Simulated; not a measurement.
# Sn4Sr2Cu2, PBE: a self-consistent calculation at fixed positions

Program: an electronic-structure code (development build), plane waves with its own PAW datasets. The cell matches entry 7221228 of the Crystallography Open Database, at 1.046 times its volume per atom.

## Input

Lengths are in Å, energies in eV and positions fractional. Keys for the starting density, mixing and convergence are left out.

```yaml
crystal:
  lattice:
    - [4.639765, 0.0, 0.0]
    - [2.319883, -9.924224, 0.0]
    - [0.0, 0.0, -4.589002]
  atoms:
    - { symbol: Sn, position: [0.042, 0.916, 0.75] }
    - { symbol: Sn, position: [0.958, 0.084, 0.25] }
    - { symbol: Sr, position: [0.391, 0.218, 0.75] }
    - { symbol: Sr, position: [0.609, 0.782, 0.25] }
    - { symbol: Sn, position: [0.751, 0.498, 0.75] }
    - { symbol: Sn, position: [0.249, 0.502, 0.25] }
    - { symbol: Cu, position: [0.174, 0.652, 0.75] }
    - { symbol: Cu, position: [0.826, 0.348, 0.25] }
kpoints:
  mp_grid: { grid: [4, 2, 4], shift: [0.0, 0.5, 0.0] }
magnetization:
  spin_polarized: false
scf:
  occupations: { method: cold, width: 0.031 }
  lower_state_search: "off"
hamiltonian:
  pseudopotentials: { kind: paw }
  xc: pbe
basis:
  ecutwfc: 420
```

## Result

- Free energy: -44439.0007 eV per cell, -5554.8751 eV per atom (its zero depends on the PAW datasets)
- Energy extrapolated to zero smearing: -44439.0011 eV per cell
- Valence electrons: 114
- k-points at the start of the run: 12
- Spin: not polarised

Electrons near each atom are the smooth valence density's integral over a sphere (radii in Å: Sn 1.40, Sr 1.40, Cu 1.40). The spheres may overlap, only waves up to 11 Å⁻¹ are summed, and the values aren't ionic charges.

| Atom | Electrons |
|---|---|
| Sn 1 | 12.33 |
| Sn 2 | 12.33 |
| Sr 3 | 7.99 |
| Sr 4 | 7.99 |
| Sn 5 | 12.27 |
| Sn 6 | 12.27 |
| Cu 7 | 18.48 |
| Cu 8 | 18.48 |

Long-wave Fourier components of the smooth valence density, as its integral over the cell times exp(-iG·r), in electrons:

| h k l | d, Å | Re | Im |
|---|---|---|---|
| 0 1 0 | 9.924 | -21.3 | 0.00 |
| 0 2 0 | 4.962 | 8.88 | 0.00 |
| 1 0 0 | 4.518 | 25.8 | 0.00 |
| 1 1 0 | 4.518 | 25.8 | 0.00 |
| 0 1 1 | 4.165 | -24.7 | 0.00 |
| 0 1 -1 | 4.165 | 24.7 | 0.00 |
| 1 -1 0 | 3.799 | -12.9 | 0.00 |
| 1 2 0 | 3.799 | -12.9 | 0.00 |
| 0 2 1 | 3.369 | 16.8 | 0.00 |
| 0 2 -1 | 3.369 | -16.8 | 0.00 |
| 0 3 0 | 3.308 | 5.75 | 0.00 |
| 1 0 1 | 3.220 | 20.1 | 0.00 |
| 1 0 -1 | 3.220 | -20.1 | 0.00 |
| 1 1 1 | 3.220 | -20.1 | 0.00 |

This state isn't known to be the ground state.
